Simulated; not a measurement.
# IrAg2PS4, PBE: a self-consistent calculation at fixed positions

Program: an electronic-structure code (development build), plane waves with its own PAW datasets. The cell is a known structure type with other elements put in, at an estimated volume. It was generated, and needn't be a real material.

## Input

Lengths are in Å, energies in eV and positions fractional. Keys for the starting density, mixing and convergence are left out.

```yaml
crystal:
  lattice:
    - [-3.211576, 3.211576, 3.947033]
    - [3.211576, -3.211576, 3.947033]
    - [3.211576, 3.211576, -3.947033]
  atoms:
    - { symbol: Ir, position: [0.5, 0.5, 0.0] }
    - { symbol: Ag, position: [0.75, 0.25, 0.5] }
    - { symbol: Ag, position: [0.25, 0.75, 0.5] }
    - { symbol: P, position: [0.0, 0.0, 0.0] }
    - { symbol: S, position: [0.32111, 0.32111, 0.36262] }
    - { symbol: S, position: [0.67889, 0.04151, 0.0] }
    - { symbol: S, position: [0.95849, 0.95849, 0.63738] }
    - { symbol: S, position: [0.04151, 0.67889, 0.0] }
kpoints:
  mp_grid: { grid: [4, 4, 4], shift: [0.5, 0.5, 0.5] }
magnetization:
  spin_polarized: false
scf:
  occupations: { method: fermi_dirac }
  lower_state_search: "off"
hamiltonian:
  pseudopotentials: { kind: paw }
  xc: pbe
basis:
  ecutwfc: 420
```

## Result

- Free energy: -31475.8085 eV per cell, -3934.4761 eV per atom (its zero depends on the PAW datasets)
- Energy extrapolated to zero smearing: -31475.6775 eV per cell
- Valence electrons: 84
- k-points at the start of the run: 11
- Spin: not polarised

Electrons near each atom are the smooth valence density's integral over a sphere (radii in Å: Ir 1.40, Ag 1.40, P 1.39, S 1.32). The spheres may overlap, only waves up to 11 Å⁻¹ are summed, and the values aren't ionic charges.

| Atom | Electrons |
|---|---|
| Ir 1 | 15.35 |
| Ag 2 | 18.09 |
| Ag 3 | 18.09 |
| P 4 | 6.04 |
| S 5 | 5.54 |
| S 6 | 5.54 |
| S 7 | 5.54 |
| S 8 | 5.54 |

Long-wave Fourier components of the smooth valence density, as its integral over the cell times exp(-iG·r), in electrons:

| h k l | d, Å | Re | Im |
|---|---|---|---|
| 1 0 0 | 4.982 | -5.79 | 0.00 |
| 0 1 0 | 4.982 | -5.79 | 0.00 |
| 0 1 -1 | 4.982 | -5.79 | 0.00 |
| 1 0 -1 | 4.982 | -5.79 | 0.00 |
| 0 0 1 | 4.542 | -12.1 | 0.00 |
| 1 -1 0 | 4.542 | -12.1 | 0.00 |
| 1 1 -1 | 3.947 | -17.3 | 0.00 |
| 1 -1 1 | 3.212 | 31.5 | 0.00 |
| 1 -1 -1 | 3.212 | 31.5 | 0.00 |
| 1 1 0 | 2.979 | 36.3 | 8.29 |
| 0 2 -1 | 2.979 | 36.3 | -8.29 |
| 1 1 -2 | 2.979 | 36.3 | 8.29 |
| 2 0 -1 | 2.979 | 36.3 | -8.29 |
| 1 0 1 | 2.699 | -9.10 | 4.63 |

This state isn't known to be the ground state.
